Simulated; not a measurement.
# Sb2Eu2Mn2F2, PBE +U: a self-consistent calculation at fixed positions

Program: an electronic-structure code (development build), plane waves with its own PAW datasets. The cell is strained, with displaced atoms. It was generated, and needn't be a real material.

## Input

Lengths are in Å, energies in eV and positions fractional. Keys for the starting density, mixing and convergence are left out.

```yaml
crystal:
  lattice:
    - [4.303688, -0.032553, -0.01643]
    - [-0.032553, 4.208885, 0.197726]
    - [-0.035951, 0.432663, 9.616324]
  atoms:
    - { symbol: Sb, position: [0.024439, 0.445955, 0.321089] }
    - { symbol: Sb, position: [0.513053, 0.977035, 0.685579] }
    - { symbol: Eu, position: [0.505955, 0.997237, 0.13757], spin: 7.0 }
    - { symbol: Eu, position: [0.006854, 0.488899, 0.859978], spin: 7.0 }
    - { symbol: Mn, position: [0.003658, 0.996196, 0.492998], spin: 4.5 }
    - { symbol: Mn, position: [0.505386, 0.501737, 0.498423], spin: 4.5 }
    - { symbol: F, position: [0.491468, 0.503733, 0.009266] }
    - { symbol: F, position: [0.978108, 0.049903, 0.997701] }
kpoints:
  mp_grid: { grid: [4, 4, 2], shift: [0.5, 0.0, 0.5] }
magnetization:
  spin_polarized: true
scf:
  occupations: { method: methfessel_paxton, width: 0.0257 }
hamiltonian:
  pseudopotentials: { kind: paw }
  xc: pbe
  hubbard:
    projectors: all-electron-ortho-atomic
    sites:
      - { species: Eu, l: f, u_eff: 6.8 }
      - { species: Mn, l: d, u_eff: 2.08 }
      - { species: F, l: p, u_eff: 0.0 }
    v: [{ species: [Eu, F], l: [f, p], v: 0.41, r_cut: 2.613 }]
basis:
  ecutwfc: 420
```

## Result

- Free energy: -39921.2100 eV per cell, -4990.1512 eV per atom (its zero depends on the PAW datasets)
- Energy extrapolated to zero smearing: -39921.2100 eV per cell
- Valence electrons: 108
- k-points at the start of the run: 16
- Spin: collinear
- Total spin moment of the cell: about 0.0 μB

Electrons near each atom are the smooth valence density's integral over a sphere (radii in Å: Sb 1.40, Eu 1.40, Mn 1.40, F 0.96). The spheres may overlap, only waves up to 11 Å⁻¹ are summed, and the values aren't ionic charges. The spin moments are the program's own, from other spheres that don't overlap.

| Atom | Electrons | Spin moment, μB |
|---|---|---|
| Sb 1 | 13.39 | -0.01 |
| Sb 2 | 13.29 | 0.01 |
| Eu 3 | 14.85 | 6.70 |
| Eu 4 | 14.91 | -6.58 |
| Mn 5 | 14.17 | -3.89 |
| Mn 6 | 14.06 | 4.11 |
| F 7 | 6.72 | -0.01 |
| F 8 | 6.74 | 0.00 |

Long-wave Fourier components of the smooth valence density, as its integral over the cell times exp(-iG·r), in electrons:

| h k l | d, Å | Re | Im |
|---|---|---|---|
| 0 0 1 | 9.585 | -6.33 | -0.66 |
| 0 0 2 | 4.793 | 17.7 | 1.39 |
| 1 0 0 | 4.303 | -0.13 | -0.22 |
| 0 1 0 | 4.195 | 0.23 | -4.12 |
| 0 1 1 | 3.980 | -3.85 | -0.64 |
| 1 0 -1 | 3.935 | 1.06 | 2.07 |
| 1 0 1 | 3.916 | -2.19 | -0.62 |
| 0 1 -1 | 3.720 | 3.78 | -2.45 |
| 0 1 2 | 3.311 | 3.62 | -33.5 |
| 1 0 -2 | 3.212 | -2.19 | -35.1 |
| 0 0 3 | 3.195 | -10.0 | -4.04 |
| 1 0 2 | 3.192 | 2.72 | 36.9 |
| 1 -1 0 | 3.026 | -5.15 | 10.1 |
| 0 1 -2 | 3.022 | -4.95 | 30.7 |

This state isn't known to be the ground state.
